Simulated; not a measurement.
# Sr2MoFeO6, r2SCAN: a self-consistent calculation at fixed positions

Program: an electronic-structure code (development build), plane waves with its own PAW datasets. The cell is disordered. It was generated, and needn't be a real material.

## Input

Lengths are in Å, energies in eV and positions fractional. Keys for the starting density, mixing and convergence are left out.

```yaml
crystal:
  lattice:
    - [4.728246, -0.372664, 0.463091]
    - [-0.673327, 5.705214, -0.009422]
    - [-0.133485, 0.351326, 5.116857]
  atoms:
    - { symbol: Sr, position: [0.801712, 0.676566, 0.771554] }
    - { symbol: Sr, position: [0.931569, 0.213191, 0.486001] }
    - { symbol: Mo, position: [0.540908, 0.050852, 0.051912] }
    - { symbol: Fe, position: [0.244806, 0.422273, 0.998237] }
    - { symbol: O, position: [0.103293, 0.064644, 0.910636] }
    - { symbol: O, position: [0.305656, 0.933622, 0.699133] }
    - { symbol: O, position: [0.392091, 0.750825, 0.470471] }
    - { symbol: O, position: [0.152751, 0.750513, 0.114601] }
    - { symbol: O, position: [0.640093, 0.421059, 0.19057] }
    - { symbol: O, position: [0.821494, 0.795233, 0.234071] }
kpoints:
  mp_grid: { grid: [4, 3, 4], shift: [0.0, 0.5, 0.0] }
magnetization:
  spin_polarized: false
scf:
  occupations: { method: fermi_dirac }
  lower_state_search: "off"
hamiltonian:
  pseudopotentials: { kind: paw }
  xc: r2scan
basis:
  ecutwfc: 500
```

## Result

- Free energy: -19960.9983 eV per cell, -1996.0998 eV per atom (its zero depends on the PAW datasets)
- Energy extrapolated to zero smearing: -19960.8566 eV per cell
- Valence electrons: 86
- k-points at the start of the run: 26
- Spin: not polarised

Electrons near each atom are the smooth valence density's integral over a sphere (radii in Å: Sr 1.40, Mo 1.40, Fe 1.40, O 0.95). The spheres may overlap, only waves up to 11 Å⁻¹ are summed, and the values aren't ionic charges.

| Atom | Electrons |
|---|---|
| Sr 1 | 8.18 |
| Sr 2 | 8.09 |
| Mo 3 | 12.31 |
| Fe 4 | 15.45 |
| O 5 | 5.60 |
| O 6 | 5.53 |
| O 7 | 5.43 |
| O 8 | 5.52 |
| O 9 | 5.54 |
| O 10 | 5.46 |

Long-wave Fourier components of the smooth valence density, as the integral over the cell of the density times exp(-iG·r), in electrons:

| h k l | d, Å | Re | Im |
|---|---|---|---|
| 0 1 0 | 5.616 | 3.32 | 2.91 |
| 0 0 1 | 5.101 | 22.4 | -3.90 |
| 1 0 0 | 4.660 | -1.21 | -8.58 |
| 1 -1 0 | 3.999 | -0.56 | 3.05 |
| 0 1 1 | 3.944 | -4.51 | -2.54 |
| 0 1 -1 | 3.627 | -3.06 | -10.2 |
| 1 0 1 | 3.588 | 2.56 | -6.77 |
| 1 0 -1 | 3.310 | -9.53 | -14.6 |
| 1 1 0 | 3.279 | -4.58 | 1.96 |
| 1 -1 1 | 3.162 | 5.68 | 0.98 |
| 1 -1 -1 | 3.133 | 3.36 | -5.41 |
| 1 1 1 | 2.902 | -2.20 | 15.3 |
| 0 2 0 | 2.808 | 1.51 | 5.39 |
| 1 -2 0 | 2.650 | -19.7 | -4.93 |

This state isn't known to be the ground state. Spin polarisation was switched off, and a magnetic state may lie much lower.
